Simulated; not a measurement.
# BaMn2O3, PBE: a self-consistent calculation at fixed positions

Program: an electronic-structure code (development build), plane waves with its own PAW datasets. The cell is a slab in vacuum. It was generated, and needn't be a real material.

## Input

Lengths are in Å, energies in eV and positions fractional. Keys for the starting density, mixing and convergence are left out.

```yaml
crystal:
  lattice:
    - [3.49276, 0.0, 0.0]
    - [-1.74532, -5.776133, 0.0]
    - [0.0, 0.0, 14.602162]
  atoms:
    - { symbol: Ba, position: [0.440358, 0.862922, 0.106763] }
    - { symbol: Mn, position: [0.200435, 0.360301, 0.026127] }
    - { symbol: Mn, position: [0.73653, 0.406924, 0.198213] }
    - { symbol: O, position: [0.132509, 0.238062, 0.158938] }
    - { symbol: O, position: [0.747496, 0.529345, 0.044826] }
    - { symbol: O, position: [0.848385, 0.73432, 0.244043] }
kpoints:
  mp_grid: { grid: [5, 3, 1], shift: [0.5, 0.0, 0.0] }
magnetization:
  spin_polarized: false
scf:
  occupations: { method: fermi_dirac }
  lower_state_search: "off"
hamiltonian:
  pseudopotentials: { kind: paw }
  xc: pbe
basis:
  ecutwfc: 420
```

## Result

- Free energy: -15444.9485 eV per cell, -2574.1581 eV per atom (its zero depends on the PAW datasets)
- Energy extrapolated to zero smearing: -15444.7099 eV per cell
- Valence electrons: 58
- k-points at the start of the run: 8
- Spin: not polarised

Electrons near each atom are the smooth valence density's integral over a sphere (radii in Å: Ba 1.40, Mn 1.40, O 0.95). The spheres may overlap, only waves up to 11 Å⁻¹ are summed, and the values aren't ionic charges.

| Atom | Electrons |
|---|---|
| Ba 1 | 7.41 |
| Mn 2 | 14.49 |
| Mn 3 | 14.28 |
| O 4 | 5.56 |
| O 5 | 5.58 |
| O 6 | 5.44 |

Long-wave Fourier components of the smooth valence density, as its integral over the cell times exp(-iG·r), in electrons:

| h k l | d, Å | Re | Im |
|---|---|---|---|
| 0 0 1 | 14.602 | 35.6 | -34.8 |
| 0 0 2 | 7.301 | 0.63 | -29.4 |
| 0 1 0 | 5.776 | -20.5 | -11.0 |
| 0 1 1 | 5.371 | -17.2 | 0.55 |
| 0 1 -1 | 5.371 | -9.40 | -20.7 |
| 0 0 3 | 4.867 | -4.33 | -4.15 |
| 0 1 2 | 4.530 | -9.35 | 2.61 |
| 0 1 -2 | 4.530 | 4.28 | -12.7 |
| 0 1 3 | 3.722 | -5.80 | -0.60 |
| 0 1 -3 | 3.722 | -1.02 | 2.33 |
| 0 0 4 | 3.651 | 11.6 | 1.84 |
| 1 0 0 | 3.344 | 4.59 | 4.01 |
| 1 -1 0 | 3.343 | 5.43 | -3.31 |
| 1 0 1 | 3.259 | 11.6 | -7.91 |

This state isn't known to be the ground state.
